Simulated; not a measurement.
# In4Au2Ca2, r2SCAN: a self-consistent calculation at fixed positions

Program: an electronic-structure code (development build), plane waves with its own PAW datasets. The cell is strained, with displaced atoms. It was generated, and needn't be a real material.

## Input

Lengths are in Å, energies in eV and positions fractional. Keys for the starting density, mixing and convergence are left out.

```yaml
crystal:
  lattice:
    - [4.448047, -0.168334, 0.159409]
    - [2.422254, -5.71188, 0.240195]
    - [-0.26537, 0.226875, -7.763917]
  atoms:
    - { symbol: In, position: [0.389699, 0.324545, 0.973159] }
    - { symbol: In, position: [0.639826, 0.738493, 0.446796] }
    - { symbol: In, position: [0.628034, 0.735312, 0.078865] }
    - { symbol: In, position: [0.383678, 0.218373, 0.52364] }
    - { symbol: Au, position: [0.747443, 0.436412, 0.753502] }
    - { symbol: Au, position: [0.235728, 0.587946, 0.236944] }
    - { symbol: Ca, position: [0.1226, 0.843718, 0.799881] }
    - { symbol: Ca, position: [0.949044, 0.189134, 0.295347] }
kpoints:
  mp_grid: { grid: [5, 3, 3], shift: [0.5, 0.0, 0.0] }
magnetization:
  spin_polarized: false
scf:
  occupations: { method: fermi_dirac }
  lower_state_search: "off"
hamiltonian:
  pseudopotentials: { kind: paw }
  xc: r2scan
basis:
  ecutwfc: 500
```

## Result

- Free energy: -52420.2563 eV per cell, -6552.5320 eV per atom (its zero depends on the PAW datasets)
- Energy extrapolated to zero smearing: -52420.2124 eV per cell
- Valence electrons: 110
- k-points at the start of the run: 23
- Spin: not polarised

Electrons near each atom are the smooth valence density's integral over a sphere (radii in Å: In 1.40, Au 1.40, Ca 1.40). The spheres may overlap, only waves up to 11 Å⁻¹ are summed, and the values aren't ionic charges.

| Atom | Electrons |
|---|---|
| In 1 | 11.59 |
| In 2 | 11.56 |
| In 3 | 11.61 |
| In 4 | 11.56 |
| Au 5 | 17.87 |
| Au 6 | 18.09 |
| Ca 7 | 8.40 |
| Ca 8 | 8.53 |

Long-wave Fourier components of the smooth valence density, as its integral over the cell times exp(-iG·r), in electrons:

| h k l | d, Å | Re | Im |
|---|---|---|---|
| 0 0 1 | 7.741 | 1.24 | -5.78 |
| 0 1 0 | 5.610 | -26.2 | 2.75 |
| 0 1 -1 | 4.663 | -20.1 | 4.35 |
| 0 1 1 | 4.431 | 5.07 | 4.85 |
| 1 1 0 | 4.224 | 0.87 | -3.07 |
| 1 0 0 | 4.027 | -14.3 | -0.85 |
| 0 0 2 | 3.870 | -9.47 | 4.30 |
| 1 1 -1 | 3.847 | -4.00 | 0.82 |
| 1 0 -1 | 3.635 | 13.3 | -3.01 |
| 1 1 1 | 3.584 | 18.4 | 10.5 |
| 1 0 1 | 3.513 | -14.1 | -3.52 |
| 0 1 -2 | 3.269 | 11.7 | -7.55 |
| 0 1 2 | 3.108 | 17.4 | -1.54 |
| 1 1 -2 | 2.981 | -32.8 | 0.55 |

This state isn't known to be the ground state.
